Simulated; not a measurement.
# B4W4Co4, PBE with spin-orbit coupling: a self-consistent calculation at fixed positions

Program: an electronic-structure code (development build), plane waves with its own PAW datasets. The cell is strained, with displaced atoms. It was generated, and needn't be a real material.

## Input

Lengths are in Å, energies in eV and positions fractional. Keys for the starting density, mixing and convergence are left out.

```yaml
crystal:
  lattice:
    - [5.752979, -0.160073, -0.034191]
    - [-0.089245, 3.065918, -0.057584]
    - [-0.039589, -0.11959, 6.738789]
  atoms:
    - { symbol: B, position: [0.780878, 0.272036, 0.612632] }
    - { symbol: B, position: [0.747734, 0.820161, 0.107708] }
    - { symbol: B, position: [0.27746, 0.2632, 0.878779] }
    - { symbol: B, position: [0.22591, 0.816299, 0.378186] }
    - { symbol: W, position: [0.03705, 0.220214, 0.14587] }
    - { symbol: W, position: [0.464481, 0.755985, 0.667997] }
    - { symbol: W, position: [0.498015, 0.275821, 0.326] }
    - { symbol: W, position: [0.975126, 0.686404, 0.806807] }
    - { symbol: Co, position: [0.12448, 0.2829, 0.540432] }
    - { symbol: Co, position: [0.387244, 0.756997, 0.091934] }
    - { symbol: Co, position: [0.62581, 0.209861, 0.927421] }
    - { symbol: Co, position: [0.815361, 0.673415, 0.426464] }
kpoints:
  mp_grid: { grid: [3, 6, 3], shift: [0.0, 0.5, 0.0] }
magnetization:
  noncollinear: true
  spin_orbit: true
scf:
  occupations: { method: fermi_dirac }
hamiltonian:
  pseudopotentials: { kind: paw_fr }
  xc: pbe
basis:
  ecutwfc: 420
```

## Result

- Free energy: -62767.1641 eV per cell, -5230.5970 eV per atom (its zero depends on the PAW datasets)
- Energy extrapolated to zero smearing: -62767.0703 eV per cell
- Valence electrons: 136
- k-points at the start of the run: 27
- Spin: spinor wavefunctions, with every site's spin moment under 0.01 μB

Electrons near each atom are the smooth valence density's integral over a sphere (radii in Å: B 1.15, W 1.40, Co 1.39). The spheres may overlap, only waves up to 11 Å⁻¹ are summed, and the values aren't ionic charges.

| Atom | Electrons |
|---|---|
| B 1 | 3.59 |
| B 2 | 3.40 |
| B 3 | 3.23 |
| B 4 | 3.49 |
| W 5 | 12.92 |
| W 6 | 12.85 |
| W 7 | 13.20 |
| W 8 | 12.90 |
| Co 9 | 18.01 |
| Co 10 | 18.11 |
| Co 11 | 17.91 |
| Co 12 | 17.93 |

Long-wave Fourier components of the smooth valence density, as the integral over the cell of the density times exp(-iG·r), in electrons:

| h k l | d, Å | Re | Im |
|---|---|---|---|
| 0 0 1 | 6.735 | -1.92 | -3.20 |
| 1 0 0 | 5.745 | -5.27 | 0.68 |
| 1 0 -1 | 4.400 | -12.8 | -3.62 |
| 1 0 1 | 4.342 | -18.3 | 3.02 |
| 0 0 2 | 3.368 | 16.7 | -0.36 |
| 0 1 0 | 3.061 | -6.35 | -1.45 |
| 1 0 -2 | 2.922 | 28.3 | 3.11 |
| 1 0 2 | 2.888 | -23.8 | 1.38 |
| 2 0 0 | 2.873 | 14.5 | -0.68 |
| 0 1 -1 | 2.826 | 11.3 | -0.20 |
| 1 -1 0 | 2.768 | -3.98 | 2.80 |
| 0 1 1 | 2.748 | 11.2 | -0.78 |
| 2 0 -1 | 2.655 | -2.99 | -2.55 |
| 1 1 0 | 2.639 | -9.76 | -7.32 |

This state isn't known to be the ground state.
